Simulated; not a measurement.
# ZrZnCu2GeLiAl, r2SCAN: a self-consistent calculation at fixed positions

Program: an electronic-structure code (development build), plane waves with its own PAW datasets. The cell is a stack of two films. It was generated, and needn't be a real material.

## Input

Lengths are in Å, energies in eV and positions fractional. Keys for the starting density, mixing and convergence are left out.

```yaml
crystal:
  lattice:
    - [4.347281, 0.041444, -0.043298]
    - [2.137749, -3.681565, -0.027217]
    - [-0.077906, 0.011568, 7.689857]
  atoms:
    - { symbol: Zr, position: [0.815512, 0.778591, 0.173429] }
    - { symbol: Zn, position: [0.475624, 0.43701, 0.419388] }
    - { symbol: Cu, position: [0.08203, 0.120776, 0.307072] }
    - { symbol: Cu, position: [0.486003, 0.411065, 0.069183] }
    - { symbol: Ge, position: [0.405444, 0.189377, 0.724534] }
    - { symbol: Li, position: [0.717403, 0.560342, 0.855029] }
    - { symbol: Al, position: [0.087418, 0.862463, 0.646861] }
kpoints:
  mp_grid: { grid: [5, 5, 3], shift: [0.0, 0.5, 0.5] }
magnetization:
  spin_polarized: false
scf:
  occupations: { method: fermi_dirac }
  lower_state_search: "off"
hamiltonian:
  pseudopotentials: { kind: paw }
  xc: r2scan
basis:
  ecutwfc: 500
```

## Result

- Free energy: -25830.1558 eV per cell, -3690.0223 eV per atom (its zero depends on the PAW datasets)
- Energy extrapolated to zero smearing: -25830.1158 eV per cell
- Valence electrons: 82
- k-points at the start of the run: 38
- Spin: not polarised

Electrons near each atom are the smooth valence density's integral over a sphere (radii in Å: Zr 1.40, Zn 1.40, Cu 1.40, Ge 1.40, Li 1.40, Al 1.40). The spheres may overlap, only waves up to 11 Å⁻¹ are summed, and the values aren't ionic charges.

| Atom | Electrons |
|---|---|
| Zr 1 | 10.08 |
| Zn 2 | 11.41 |
| Cu 3 | 18.71 |
| Cu 4 | 18.68 |
| Ge 5 | 13.08 |
| Li 6 | 2.98 |
| Al 7 | 2.06 |

Long-wave Fourier components of the smooth valence density, as its integral over the cell times exp(-iG·r), in electrons:

| h k l | d, Å | Re | Im |
|---|---|---|---|
| 0 0 1 | 7.689 | 3.30 | -22.6 |
| 0 0 2 | 3.844 | -12.2 | -2.22 |
| 1 0 0 | 3.780 | -17.0 | -8.58 |
| 1 1 0 | 3.717 | 10.9 | 7.57 |
| 0 1 0 | 3.702 | -6.54 | -24.4 |
| 1 0 -1 | 3.414 | -10.6 | 20.3 |
| 1 1 -1 | 3.371 | 9.73 | 25.1 |
| 1 0 1 | 3.371 | -7.21 | -4.68 |
| 0 1 -1 | 3.340 | -9.07 | 3.11 |
| 0 1 1 | 3.331 | -10.6 | 4.65 |
| 1 1 1 | 3.322 | -7.55 | -7.60 |
| 1 0 -2 | 2.717 | -21.3 | -6.54 |
| 1 1 -2 | 2.698 | 0.15 | 5.99 |
| 1 0 2 | 2.674 | -11.0 | 17.3 |

This state isn't known to be the ground state.
